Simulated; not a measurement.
# Pd3Ta, a composed functional: a self-consistent calculation at fixed positions

Program: an electronic-structure code (development build), plane waves with its own PAW datasets. The cell matches entry 1523443 of the Crystallography Open Database, at 1.045 times its volume per atom.

## Input

Lengths are in Å, energies in eV and positions fractional. Keys for the starting density, mixing and convergence are left out.

```yaml
crystal:
  lattice:
    - [0.0, 3.936833, 0.0]
    - [3.936833, 0.0, 0.0]
    - [1.968417, 1.968417, -4.04743]
  atoms:
    - { symbol: Pd, position: [0.75, 0.25, 0.5] }
    - { symbol: Pd, position: [0.25, 0.75, 0.5] }
    - { symbol: Ta, position: [0.0, 0.0, 0.0] }
    - { symbol: Pd, position: [0.5, 0.5, 0.0] }
kpoints:
  mp_grid: { grid: [3, 3, 3], shift: [0, 0, 0] }
magnetization:
  spin_polarized: false
scf:
  occupations: { method: fermi_dirac }
hamiltonian:
  pseudopotentials: { kind: paw }
  xc:
    exchange: pbe
    correlation: pbe
    exx: { coeff: 0.175, omega: 0.218 }
basis:
  ecutwfc: 420
```

## Result

The hybrid ran on the mesh above. Its free energy and density were then corrected to a 5×5×5 mesh, by adding the change that a PBE run showed between the two meshes.

- Free energy: -30858.3696 eV per cell, -7714.5924 eV per atom (its zero depends on the PAW datasets)
- Valence electrons: 67
- k-points at the start of the run: 6
- Spin: not polarised

Electrons near each atom are the smooth valence density's integral over a sphere (radii in Å: Pd 1.40, Ta 1.40). The spheres may overlap, only waves up to 11 Å⁻¹ are summed, and the values aren't ionic charges.

| Atom | Electrons |
|---|---|
| Pd 1 | 17.49 |
| Pd 2 | 17.49 |
| Ta 3 | 10.96 |
| Pd 4 | 17.51 |

Long-wave Fourier components of the smooth valence density, as its integral over the cell times exp(-iG·r), in electrons:

| h k l | d, Å | Re | Im |
|---|---|---|---|
| 0 0 1 | 4.047 | -5.52 | 0.00 |
| 0 1 0 | 3.540 | -5.43 | 0.00 |
| 0 1 1 | 3.540 | -5.43 | 0.00 |
| 1 0 0 | 3.540 | -5.43 | 0.00 |
| 1 0 1 | 3.540 | -5.43 | 0.00 |
| 1 -1 0 | 2.784 | -5.08 | 0.00 |
| 1 1 1 | 2.784 | -5.08 | 0.00 |
| 1 1 0 | 2.294 | 31.0 | 0.00 |
| 1 1 2 | 2.294 | 31.0 | 0.00 |
| 1 -1 1 | 2.294 | 31.0 | 0.00 |
| 1 -1 -1 | 2.294 | 31.0 | 0.00 |
| 0 1 2 | 2.226 | -4.44 | 0.00 |
| 0 1 -1 | 2.226 | -4.44 | 0.00 |
| 1 0 2 | 2.226 | -4.44 | 0.00 |

This state isn't known to be the ground state.
